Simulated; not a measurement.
# Cs2I2Hg2Cl2, PBE: a self-consistent calculation at fixed positions

Program: an electronic-structure code (development build), plane waves with its own PAW datasets. The cell is a known structure type with other elements put in, at an estimated volume. It was generated, and needn't be a real material.

## Input

Lengths are in Å, energies in eV and positions fractional. Keys for the starting density, mixing and convergence are left out.

```yaml
crystal:
  lattice:
    - [4.922431, 0.0, 0.0]
    - [2.461215, -7.978623, 0.0]
    - [0.0, 0.0, -7.782656]
  atoms:
    - { symbol: Cs, position: [0.39647, 0.20706, 0.25] }
    - { symbol: Cs, position: [0.60353, 0.79294, 0.75] }
    - { symbol: I, position: [0.29755, 0.4049, 0.75] }
    - { symbol: I, position: [0.70245, 0.5951, 0.25] }
    - { symbol: Hg, position: [0.88317, 0.23366, 0.75] }
    - { symbol: Hg, position: [0.11683, 0.76634, 0.25] }
    - { symbol: Cl, position: [0.0, 0.0, 0.5] }
    - { symbol: Cl, position: [0.0, 0.0, 0.0] }
kpoints:
  mp_grid: { grid: [4, 3, 3], shift: [0.0, 0.5, 0.5] }
magnetization:
  spin_polarized: false
scf:
  occupations: { method: fermi_dirac }
  lower_state_search: "off"
hamiltonian:
  pseudopotentials: { kind: paw }
  xc: pbe
basis:
  ecutwfc: 420
```

## Result

- Free energy: -56160.5494 eV per cell, -7020.0687 eV per atom (its zero depends on the PAW datasets)
- Energy extrapolated to zero smearing: -56160.5282 eV per cell
- Valence electrons: 106
- k-points at the start of the run: 14
- Spin: not polarised

Electrons near each atom are the smooth valence density's integral over a sphere (radii in Å: Cs 1.40, I 1.40, Hg 1.40, Cl 1.28). The spheres may overlap, only waves up to 11 Å⁻¹ are summed, and the values aren't ionic charges.

| Atom | Electrons |
|---|---|
| Cs 1 | 6.68 |
| Cs 2 | 6.68 |
| I 3 | 15.12 |
| I 4 | 15.12 |
| Hg 5 | 18.60 |
| Hg 6 | 18.60 |
| Cl 7 | 6.21 |
| Cl 8 | 6.21 |

Long-wave Fourier components of the smooth valence density, as its integral over the cell times exp(-iG·r), in electrons:

| h k l | d, Å | Re | Im |
|---|---|---|---|
| 0 1 0 | 7.979 | -5.30 | 0.00 |
| 0 1 1 | 5.571 | 38.4 | 0.00 |
| 0 1 -1 | 5.571 | -38.4 | 0.00 |
| 1 0 0 | 4.704 | 18.2 | 0.00 |
| 1 1 0 | 4.704 | 18.2 | 0.00 |
| 1 0 1 | 4.026 | -2.16 | 0.00 |
| 1 0 -1 | 4.026 | 2.16 | 0.00 |
| 1 1 1 | 4.026 | 2.16 | 0.00 |
| 1 1 -1 | 4.026 | -2.16 | 0.00 |
| 0 2 0 | 3.989 | -18.7 | 0.00 |
| 0 0 2 | 3.891 | -53.8 | 0.00 |
| 1 2 0 | 3.613 | 13.2 | 0.00 |
| 1 -1 0 | 3.613 | 13.2 | 0.00 |
| 0 2 1 | 3.550 | -19.9 | 0.00 |

This state isn't known to be the ground state.
